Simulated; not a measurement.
# RbZn4As3, PBE: a self-consistent calculation at fixed positions

Program: an electronic-structure code (development build), plane waves with its own PAW datasets. The cell is a known structure type with other elements put in, at an estimated volume. It was generated, and needn't be a real material.

## Input

Lengths are in Å, energies in eV and positions fractional. Keys for the starting density, mixing and convergence are left out.

```yaml
crystal:
  lattice:
    - [4.211048, 0.0, 0.0]
    - [0.0, 4.211048, 0.0]
    - [0.0, 0.0, 10.652322]
  atoms:
    - { symbol: Rb, position: [0.0, 0.0, 0.5] }
    - { symbol: Zn, position: [0.0, 0.5, 0.15487] }
    - { symbol: Zn, position: [0.5, 0.0, 0.15487] }
    - { symbol: Zn, position: [0.0, 0.5, 0.84513] }
    - { symbol: Zn, position: [0.5, 0.0, 0.84513] }
    - { symbol: As, position: [0.5, 0.5, 0.28373] }
    - { symbol: As, position: [0.5, 0.5, 0.71627] }
    - { symbol: As, position: [0.0, 0.0, 0.0] }
kpoints:
  mp_grid: { grid: [4, 4, 2], shift: [0.5, 0.5, 0.0] }
magnetization:
  spin_polarized: false
scf:
  occupations: { method: cold, width: 0.1529 }
  lower_state_search: "off"
hamiltonian:
  pseudopotentials: { kind: paw }
  xc: pbe
basis:
  ecutwfc: 420
```

## Result

- Free energy: -31114.4333 eV per cell, -3889.3042 eV per atom (its zero depends on the PAW datasets)
- Energy extrapolated to zero smearing: -31114.4333 eV per cell
- Valence electrons: 102
- k-points at the start of the run: 6
- Spin: not polarised

Electrons near each atom are the smooth valence density's integral over a sphere (radii in Å: Rb 1.40, Zn 1.40, As 1.40). The spheres may overlap, only waves up to 11 Å⁻¹ are summed, and the values aren't ionic charges.

| Atom | Electrons |
|---|---|
| Rb 1 | 7.50 |
| Zn 2 | 11.24 |
| Zn 3 | 11.24 |
| Zn 4 | 11.24 |
| Zn 5 | 11.24 |
| As 6 | 14.17 |
| As 7 | 14.17 |
| As 8 | 14.21 |

Long-wave Fourier components of the smooth valence density, as its integral over the cell times exp(-iG·r), in electrons:

| h k l | d, Å | Re | Im |
|---|---|---|---|
| 0 0 1 | 10.652 | 26.1 | 0.00 |
| 0 0 2 | 5.326 | -19.5 | 0.00 |
| 0 1 0 | 4.211 | -6.44 | 0.00 |
| 1 0 0 | 4.211 | -6.44 | 0.00 |
| 0 1 1 | 3.916 | 11.2 | 0.00 |
| 0 1 -1 | 3.916 | 11.2 | 0.00 |
| 1 0 1 | 3.916 | 11.2 | 0.00 |
| 1 0 -1 | 3.916 | 11.2 | 0.00 |
| 0 0 3 | 3.551 | -16.2 | 0.00 |
| 0 1 2 | 3.303 | 34.9 | 0.00 |
| 0 1 -2 | 3.303 | 34.9 | 0.00 |
| 1 0 2 | 3.303 | 34.9 | 0.00 |
| 1 0 -2 | 3.303 | 34.9 | 0.00 |
| 1 1 0 | 2.978 | 0.76 | 0.00 |

This state isn't known to be the ground state.
